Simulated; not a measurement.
# K3HgP2, a composed functional: a self-consistent calculation at fixed positions

Program: an electronic-structure code (development build), plane waves with its own PAW datasets. The cell is a crystal's, with a point defect. It was generated, and needn't be a real material.

## Input

Lengths are in Å, energies in eV and positions fractional. Keys for the starting density, mixing and convergence are left out.

```yaml
crystal:
  lattice:
    - [2.625591, 4.740146, 0.131915]
    - [-2.764696, 4.820458, 0.00739]
    - [0.243823, -3.059333, 8.998783]
  atoms:
    - { symbol: K, position: [0.387431, 0.391791, 0.179795] }
    - { symbol: K, position: [0.639684, 0.574067, 0.82909] }
    - { symbol: Hg, position: [0.924877, 0.029657, 0.011372] }
    - { symbol: P, position: [0.065253, 0.085132, 0.257129] }
    - { symbol: P, position: [0.932421, 0.952414, 0.730026] }
    - { symbol: K, position: [0.790018, 0.809513, 0.384854] }
kpoints:
  mp_grid: { grid: [3, 3, 1], shift: [0, 0, 0] }
magnetization:
  spin_polarized: false
scf:
  occupations: { method: gaussian, width: 0.075 }
hamiltonian:
  pseudopotentials: { kind: paw }
  xc: { preset: r2scan0, exx: 0.353 }
total_charge: -2
basis:
  ecutwfc: 500
```

## Result

The hybrid ran on the mesh above. Its free energy and density were then corrected to a 4×4×2 mesh, by adding the change that an r2SCAN run showed between the two meshes.

- Free energy: -19960.7376 eV per cell, -3326.7896 eV per atom (its zero depends on the PAW datasets)
- Valence electrons: 59
- k-points at the start of the run: 5
- Spin: not polarised

Electrons near each atom are the smooth valence density's integral over a sphere (radii in Å: K 1.40, Hg 1.40, P 1.39). The spheres may overlap, only waves up to 11 Å⁻¹ are summed, and the values aren't ionic charges.

| Atom | Electrons |
|---|---|
| K 1 | 7.92 |
| K 2 | 7.90 |
| Hg 3 | 18.87 |
| P 4 | 4.68 |
| P 5 | 4.37 |
| K 6 | 7.88 |

Long-wave Fourier components of the smooth valence density, as its integral over the cell times exp(-iG·r), in electrons:

| h k l | d, Å | Re | Im |
|---|---|---|---|
| 0 0 1 | 9.035 | 19.3 | -6.89 |
| 1 1 -1 | 4.681 | 11.1 | -2.10 |
| 0 1 0 | 4.662 | 13.5 | 1.27 |
| 1 0 0 | 4.606 | 13.2 | 14.7 |
| 1 1 0 | 4.548 | 17.3 | 7.90 |
| 0 1 -1 | 4.521 | 13.5 | -4.94 |
| 0 0 2 | 4.518 | 1.89 | 4.10 |
| 1 0 -1 | 4.312 | 14.3 | 4.28 |
| 1 0 1 | 3.923 | 2.14 | 1.56 |
| 1 1 -2 | 3.851 | 0.88 | 11.4 |
| 0 1 1 | 3.845 | 3.19 | -10.0 |
| 1 1 1 | 3.638 | 26.9 | 3.77 |
| 0 1 -2 | 3.620 | 25.6 | 0.70 |
| 1 0 -2 | 3.432 | 23.3 | 7.36 |

This state isn't known to be the ground state.
